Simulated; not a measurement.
# PdTe2, r2SCAN: a self-consistent calculation at fixed positions

Program: an electronic-structure code (development build), plane waves with its own PAW datasets. The cell is a slab in vacuum. It was generated, and needn't be a real material.

## Input

Lengths are in Å, energies in eV and positions fractional. Keys for the starting density, mixing and convergence are left out.

```yaml
crystal:
  lattice:
    - [4.991491, 0.0, 0.0]
    - [-0.008733, -3.932639, 0.0]
    - [0.0, 0.0, 19.23352384]
  atoms:
    - { symbol: Pd, position: [0.989986, 0.246343, 0.49778148] }
    - { symbol: Te, position: [0.256734, 0.760104, 0.5580633] }
    - { symbol: Te, position: [0.749915, 0.747278, 0.4419367] }
kpoints:
  mp_grid: { grid: [4, 5, 1], shift: [0.0, 0.5, 0.0] }
magnetization:
  spin_polarized: true
scf:
  occupations: { method: fermi_dirac }
hamiltonian:
  pseudopotentials: { kind: paw }
  xc: r2scan
efield:
  axis: 3
  dipole_correction: true
  amplitude: 0.226
basis:
  ecutwfc: 500
```

## Result

- Free energy: -20975.3625 eV per cell, -6991.7875 eV per atom (its zero depends on the PAW datasets)
- Energy extrapolated to zero smearing: -20975.3385 eV per cell
- Valence electrons: 50
- k-points at the start of the run: 11
- Spin: collinear, with every site's spin moment under 0.01 μB

Electrons near each atom are the smooth valence density's integral over a sphere (radii in Å: Pd 1.40, Te 1.40). The spheres may overlap, only waves up to 11 Å⁻¹ are summed, and the values aren't ionic charges.

| Atom | Electrons |
|---|---|
| Pd 1 | 17.43 |
| Te 2 | 14.00 |
| Te 3 | 14.07 |

Long-wave Fourier components of the smooth valence density, as its integral over the cell times exp(-iG·r), in electrons:

| h k l | d, Å | Re | Im |
|---|---|---|---|
| 0 0 1 | 19.233 | -47.2 | -0.28 |
| 0 0 2 | 9.617 | 39.6 | 0.52 |
| 0 0 3 | 6.411 | -29.0 | -0.70 |
| 1 0 0 | 4.992 | 14.6 | 0.98 |
| 1 0 1 | 4.831 | -5.46 | -1.36 |
| 1 0 -1 | 4.831 | -23.5 | -0.56 |
| 0 0 4 | 4.808 | 17.8 | 0.84 |
| 1 0 2 | 4.430 | -2.02 | 1.66 |
| 1 0 -2 | 4.430 | 30.4 | 0.17 |
| 1 0 3 | 3.938 | 6.63 | -1.87 |
| 1 0 -3 | 3.938 | -33.9 | 0.14 |
| 0 1 0 | 3.933 | 0.85 | 8.80 |
| 0 1 1 | 3.853 | -0.98 | -6.89 |
| 0 1 -1 | 3.853 | -0.63 | -7.52 |

This state isn't known to be the ground state.
